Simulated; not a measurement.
# SmS2Rb, PBE with spin-orbit coupling: a self-consistent calculation at fixed positions

Program: an electronic-structure code (development build), plane waves with its own PAW datasets. The cell is strained, with displaced atoms. It was generated, and needn't be a real material.

## Input

Lengths are in Å, energies in eV and positions fractional. Keys for the starting density, mixing and convergence are left out.

```yaml
crystal:
  lattice:
    - [2.0711, 3.531869, 0.025633]
    - [-2.019974, 3.502351, 0.00473]
    - [0.021438, -2.31247, 7.57148]
  atoms:
    - { symbol: Sm, position: [0.50759, 0.498705, 0.468534], spin: 5, spin_axis: [0.00271, -0.2921, 0.95638] }
    - { symbol: S, position: [0.178527, 0.245981, 0.709484] }
    - { symbol: S, position: [0.750669, 0.747483, 0.316612] }
    - { symbol: Rb, position: [0.03656, 0.874917, 0.980553] }
kpoints:
  mp_grid: { grid: [5, 5, 3], shift: [0.0, 0.5, 0.5] }
magnetization:
  noncollinear: true
  spin_orbit: true
scf:
  occupations: { method: gaussian, width: 0.0375 }
hamiltonian:
  pseudopotentials: { kind: paw_fr }
  xc: pbe
basis:
  ecutwfc: 420
```

## Result

- Free energy: -13330.7088 eV per cell, -3332.6772 eV per atom (its zero depends on the PAW datasets)
- Energy extrapolated to zero smearing: -13330.7074 eV per cell
- Valence electrons: 37
- k-points at the start of the run: 75
- Spin: spinor wavefunctions
- Total spin moment of the cell: about (2.6, 0.8, 4.2) μB

Electrons near each atom are the smooth valence density's integral over a sphere (radii in Å: Sm 1.40, S 1.32, Rb 1.40). The spheres may overlap, only waves up to 11 Å⁻¹ are summed, and the values aren't ionic charges. The spin moments are the program's own, under a smooth weight round each atom that overlaps its neighbours', so an atom can show some of a neighbour's spin and they needn't add up to the total.

| Atom | Electrons | Spin moment (x, y, z), μB |
|---|---|---|
| Sm 1 | 13.80 | 2.53, 0.78, 4.12 |
| S 2 | 5.31 | -0.07, -0.02, -0.11 |
| S 3 | 5.54 | -0.02, -0.01, -0.03 |
| Rb 4 | 7.52 | 0.00, 0.00, -0.01 |

Long-wave Fourier components of the smooth valence density, as its integral over the cell times exp(-iG·r), in electrons:

| h k l | d, Å | Re | Im |
|---|---|---|---|
| 0 0 1 | 7.581 | -9.80 | -1.47 |
| 0 0 2 | 3.791 | 9.08 | 6.30 |
| 1 0 0 | 3.523 | -3.52 | -0.29 |
| 1 1 -1 | 3.471 | -4.33 | 4.62 |
| 0 1 0 | 3.471 | -6.29 | 3.44 |
| 1 0 -1 | 3.384 | 7.72 | -5.97 |
| 1 1 0 | 3.368 | 7.58 | 0.59 |
| 0 1 -1 | 3.362 | 7.12 | 0.50 |
| 1 0 1 | 3.034 | 17.5 | 1.48 |
| 0 1 1 | 2.983 | 16.1 | 4.70 |
| 1 1 -2 | 2.980 | 16.2 | -0.38 |
| 1 1 1 | 2.794 | -2.57 | 1.52 |
| 0 1 -2 | 2.787 | -1.39 | 5.55 |
| 1 0 -2 | 2.785 | -2.03 | 2.55 |

This state isn't known to be the ground state. An open f shell has many self-consistent states, and a run often ends in a higher one.
